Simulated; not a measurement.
# SrO6NH3, PBE: a self-consistent calculation at fixed positions

Program: an electronic-structure code (development build), plane waves with its own PAW datasets. The cell is a crystal's, with a point defect. It was generated, and needn't be a real material.

## Input

Lengths are in Å, energies in eV and positions fractional. Keys for the starting density, mixing and convergence are left out.

```yaml
crystal:
  lattice:
    - [3.254522, 5.796969, -0.053033]
    - [-3.260932, 5.80067, 0.01729]
    - [-0.037895, -0.01112, 3.487673]
  atoms:
    - { symbol: Sr, position: [0.352028, 0.325708, 0.982025] }
    - { symbol: O, position: [0.989947, 0.202798, 0.984213] }
    - { symbol: O, position: [0.182333, 0.821105, 0.993729] }
    - { symbol: O, position: [0.800725, 0.008491, 0.985832] }
    - { symbol: "N", position: [0.995438, 0.99682, 0.021897] }
    - { symbol: O, position: [0.45054, 0.001207, 0.50255] }
    - { symbol: O, position: [0.999579, 0.545119, 0.512318] }
    - { symbol: O, position: [0.552526, 0.441478, 0.501995] }
    - { symbol: H, position: [0.309058, 0.004155, 0.528898] }
    - { symbol: H, position: [0.002768, 0.686021, 0.514417] }
    - { symbol: H, position: [0.691081, 0.310449, 0.514965] }
kpoints:
  mp_grid: { grid: [3, 3, 5], shift: [0.0, 0.5, 0.0] }
magnetization:
  spin_polarized: false
scf:
  occupations: { method: fermi_dirac }
  lower_state_search: "off"
hamiltonian:
  pseudopotentials: { kind: paw }
  xc: pbe
basis:
  ecutwfc: 420
```

## Result

- Free energy: -7372.7670 eV per cell, -670.2515 eV per atom (its zero depends on the PAW datasets)
- Energy extrapolated to zero smearing: -7372.5856 eV per cell
- Valence electrons: 54
- k-points at the start of the run: 23
- Spin: not polarised

Electrons near each atom are the smooth valence density's integral over a sphere (radii in Å: Sr 1.40, O 0.95, N 1.02, H 0.66). The spheres may overlap, only waves up to 11 Å⁻¹ are summed, and the values aren't ionic charges.

| Atom | Electrons |
|---|---|
| Sr 1 | 8.07 |
| O 2 | 5.70 |
| O 3 | 6.07 |
| O 4 | 5.92 |
| N 5 | 6.67 |
| O 6 | 5.69 |
| O 7 | 5.66 |
| O 8 | 5.77 |
| H 9 | 1.14 |
| H 10 | 1.12 |
| H 11 | 1.32 |

Long-wave Fourier components of the smooth valence density, as its integral over the cell times exp(-iG·r), in electrons:

| h k l | d, Å | Re | Im |
|---|---|---|---|
| 1 1 0 | 5.799 | 5.19 | 6.91 |
| 0 1 0 | 5.683 | 5.18 | -7.73 |
| 1 0 0 | 5.677 | 4.11 | -5.16 |
| 0 0 1 | 3.487 | 6.70 | 1.95 |
| 1 2 0 | 3.326 | 2.92 | -1.61 |
| 2 1 0 | 3.323 | 2.34 | 0.58 |
| 1 -1 0 | 3.257 | 1.32 | -2.64 |
| 1 0 -1 | 3.001 | 11.4 | -3.37 |
| 1 1 -1 | 2.997 | 12.8 | 4.61 |
| 0 1 1 | 2.993 | 12.9 | -4.30 |
| 1 1 1 | 2.980 | 11.8 | 3.56 |
| 0 1 -1 | 2.951 | 11.4 | -3.62 |
| 1 0 1 | 2.942 | 11.7 | -3.03 |
| 2 2 0 | 2.899 | 9.32 | -2.86 |

This state isn't known to be the ground state.
